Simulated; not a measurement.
# Ga2N2, r2SCAN: a self-consistent calculation at fixed positions

Program: an electronic-structure code (development build), plane waves with its own PAW datasets. The cell matches entry 9011658 of the Crystallography Open Database, at 1.037 times its volume per atom.

## Input

Lengths are in Å, energies in eV and positions fractional. Keys for the starting density, mixing and convergence are left out.

```yaml
crystal:
  lattice:
    - [1.614609, 2.796584, 0.0]
    - [-1.614609, 2.796584, 0.0]
    - [0.0, 0.0, 5.252795]
  atoms:
    - { symbol: Ga, position: [0.66667, 0.66666, 0.0] }
    - { symbol: Ga, position: [0.33334, 0.33333, 0.5] }
    - { symbol: "N", position: [0.66667, 0.66666, 0.375] }
    - { symbol: "N", position: [0.33334, 0.33333, 0.875] }
kpoints:
  mp_grid: { grid: [6, 6, 4], shift: [0.0, 0.0, 0.0] }
magnetization:
  spin_polarized: false
scf:
  occupations: { method: fermi_dirac, width: 0.0122 }
  lower_state_search: "off"
hamiltonian:
  pseudopotentials: { kind: paw }
  xc: r2scan
basis:
  ecutwfc: 500
```

## Result

- Free energy: -8352.7216 eV per cell, -2088.1804 eV per atom (its zero depends on the PAW datasets)
- Energy extrapolated to zero smearing: -8352.7216 eV per cell
- Valence electrons: 36
- k-points at the start of the run: 21
- Spin: not polarised

Electrons near each atom are the smooth valence density's integral over a sphere (radii in Å: Ga 1.40, N 1.02). The spheres may overlap, only waves up to 11 Å⁻¹ are summed, and the values aren't ionic charges.

| Atom | Electrons |
|---|---|
| Ga 1 | 12.79 |
| Ga 2 | 12.79 |
| N 3 | 4.99 |
| N 4 | 4.99 |

Long-wave Fourier components of the smooth valence density, as its integral over the cell times exp(-iG·r), in electrons:

| h k l | d, Å | Re | Im |
|---|---|---|---|
| 0 1 0 | 2.797 | -12.0 | 0.00 |
| 1 0 0 | 2.797 | -12.0 | 0.00 |
| 1 1 0 | 2.797 | -12.0 | 0.00 |
| 0 0 2 | 2.626 | 16.8 | 6.26 |
| 0 1 1 | 2.469 | 3.55 | 10.5 |
| 0 1 -1 | 2.469 | -3.55 | 10.5 |
| 1 0 1 | 2.469 | 3.55 | 10.5 |
| 1 0 -1 | 2.469 | -3.55 | 10.5 |
| 1 1 1 | 2.469 | -3.55 | -10.5 |
| 1 1 -1 | 2.469 | 3.55 | -10.5 |
| 0 1 2 | 1.915 | -6.79 | -1.86 |
| 0 1 -2 | 1.915 | -6.79 | 1.86 |
| 1 0 2 | 1.915 | -6.79 | -1.86 |
| 1 0 -2 | 1.915 | -6.79 | 1.86 |

This state isn't known to be the ground state.
